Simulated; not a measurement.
# Zn2P2Ca, Hartree-Fock: a self-consistent calculation at fixed positions

Program: an electronic-structure code (development build), plane waves with its own PAW datasets. The cell is strained, with displaced atoms. It was generated, and needn't be a real material.

## Input

Lengths are in Å, energies in eV and positions fractional. Keys for the starting density, mixing and convergence are left out.

```yaml
crystal:
  lattice:
    - [2.019907, 3.511395, -0.023323]
    - [-2.089886, 3.551798, 0.016331]
    - [-0.06713, -0.006834, 6.822283]
  atoms:
    - { symbol: Zn, position: [0.317884, 0.336373, 0.631135] }
    - { symbol: Zn, position: [0.675565, 0.671648, 0.367504] }
    - { symbol: P, position: [0.358523, 0.330216, 0.2524] }
    - { symbol: P, position: [0.676447, 0.661586, 0.727658] }
    - { symbol: Ca, position: [0.000749, 0.008208, 0.006692] }
kpoints:
  mp_grid: { grid: [3, 3, 2], shift: [0, 0, 0] }
magnetization:
  spin_polarized: false
scf:
  occupations: { method: gaussian, width: 0.0212 }
hamiltonian:
  pseudopotentials: { kind: paw }
  xc: hf
basis:
  ecutwfc: 420
```

## Result

The hybrid ran on the mesh above. Its free energy and density were then corrected to a 5×5×3 mesh, by adding the change that a PBE run showed between the two meshes.

- Free energy: -9849.1400 eV per cell, -1969.8280 eV per atom (its zero depends on the PAW datasets)
- Valence electrons: 44
- k-points at the start of the run: 10
- Spin: not polarised

Electrons near each atom are the smooth valence density's integral over a sphere (radii in Å: Zn 1.40, P 1.39, Ca 1.40). The spheres may overlap, only waves up to 11 Å⁻¹ are summed, and the values aren't ionic charges.

| Atom | Electrons |
|---|---|
| Zn 1 | 11.24 |
| Zn 2 | 11.24 |
| P 3 | 4.77 |
| P 4 | 4.77 |
| Ca 5 | 8.34 |

Long-wave Fourier components of the smooth valence density, as its integral over the cell times exp(-iG·r), in electrons:

| h k l | d, Å | Re | Im |
|---|---|---|---|
| 0 0 1 | 6.821 | -6.98 | -0.47 |
| 0 1 0 | 3.582 | -5.46 | -0.18 |
| 1 1 0 | 3.531 | -6.48 | -0.09 |
| 1 0 0 | 3.521 | -4.39 | 0.13 |
| 0 0 2 | 3.411 | -0.20 | -1.15 |
| 0 1 1 | 3.192 | 19.3 | -1.23 |
| 1 0 -1 | 3.152 | 2.92 | -0.54 |
| 0 1 -1 | 3.151 | 4.20 | -0.05 |
| 1 1 -1 | 3.139 | 19.4 | 0.30 |
| 1 1 1 | 3.133 | 5.70 | -0.63 |
| 1 0 1 | 3.106 | 19.0 | 0.29 |
| 0 1 2 | 2.490 | -6.58 | -0.20 |
| 1 0 -2 | 2.472 | 19.7 | 0.34 |
| 1 1 -2 | 2.456 | -5.88 | 0.02 |

This state isn't known to be the ground state.
